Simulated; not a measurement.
# Pr4Bi4, PBE: a self-consistent calculation at fixed positions

Program: an electronic-structure code (development build), plane waves with its own PAW datasets. The cell is disordered. It was generated, and needn't be a real material.

## Input

Lengths are in Å, energies in eV and positions fractional. Keys for the starting density, mixing and convergence are left out.

```yaml
crystal:
  lattice:
    - [6.840883, 0.205016, 0.061204]
    - [-0.228367, 6.528158, 0.485735]
    - [0.212568, -0.252685, 6.431433]
  atoms:
    - { symbol: Pr, position: [0.43711, 0.059689, 0.533707] }
    - { symbol: Pr, position: [0.60143, 0.506212, 0.80262] }
    - { symbol: Pr, position: [0.823306, 0.513297, 0.291026] }
    - { symbol: Pr, position: [0.6999, 0.998208, 0.031376] }
    - { symbol: Bi, position: [0.273611, 0.375683, 0.170813] }
    - { symbol: Bi, position: [0.206002, 0.615119, 0.55664] }
    - { symbol: Bi, position: [0.192175, 0.822385, 0.99534] }
    - { symbol: Bi, position: [0.90682, 0.943193, 0.548115] }
kpoints:
  mp_grid: { grid: [3, 3, 3], shift: [0.5, 0.5, 0.0] }
magnetization:
  spin_polarized: false
scf:
  occupations: { method: fermi_dirac }
  lower_state_search: "off"
hamiltonian:
  pseudopotentials: { kind: paw }
  xc: pbe
basis:
  ecutwfc: 420
```

## Result

- Free energy: -77323.2670 eV per cell, -9665.4084 eV per atom (its zero depends on the PAW datasets)
- Energy extrapolated to zero smearing: -77322.2687 eV per cell
- Valence electrons: 112
- k-points at the start of the run: 14
- Spin: not polarised

Electrons near each atom are the smooth valence density's integral over a sphere (radii in Å: Pr 1.40, Bi 1.40). The spheres may overlap, only waves up to 11 Å⁻¹ are summed, and the values aren't ionic charges.

| Atom | Electrons |
|---|---|
| Pr 1 | 10.40 |
| Pr 2 | 10.44 |
| Pr 3 | 10.43 |
| Pr 4 | 10.40 |
| Bi 5 | 12.90 |
| Bi 6 | 12.95 |
| Bi 7 | 12.81 |
| Bi 8 | 12.89 |

Long-wave Fourier components of the smooth valence density, as its integral over the cell times exp(-iG·r), in electrons:

| h k l | d, Å | Re | Im |
|---|---|---|---|
| 1 0 0 | 6.838 | 0.00 | -8.31 |
| 0 1 0 | 6.546 | -1.77 | 13.1 |
| 0 0 1 | 6.431 | -4.54 | -2.65 |
| 1 0 1 | 4.784 | -9.31 | -6.74 |
| 1 -1 0 | 4.742 | -2.03 | -3.69 |
| 1 1 0 | 4.715 | 6.67 | 22.5 |
| 0 1 1 | 4.668 | -10.9 | 6.29 |
| 1 0 -1 | 4.592 | -4.12 | 5.70 |
| 0 1 -1 | 4.511 | 8.63 | -8.63 |
| 1 1 1 | 3.902 | 6.48 | 11.0 |
| 1 -1 1 | 3.824 | 3.93 | 1.36 |
| 1 -1 -1 | 3.810 | -1.06 | 0.25 |
| 1 1 -1 | 3.711 | 3.91 | -22.2 |
| 2 0 0 | 3.419 | -22.1 | -0.14 |

This state isn't known to be the ground state.
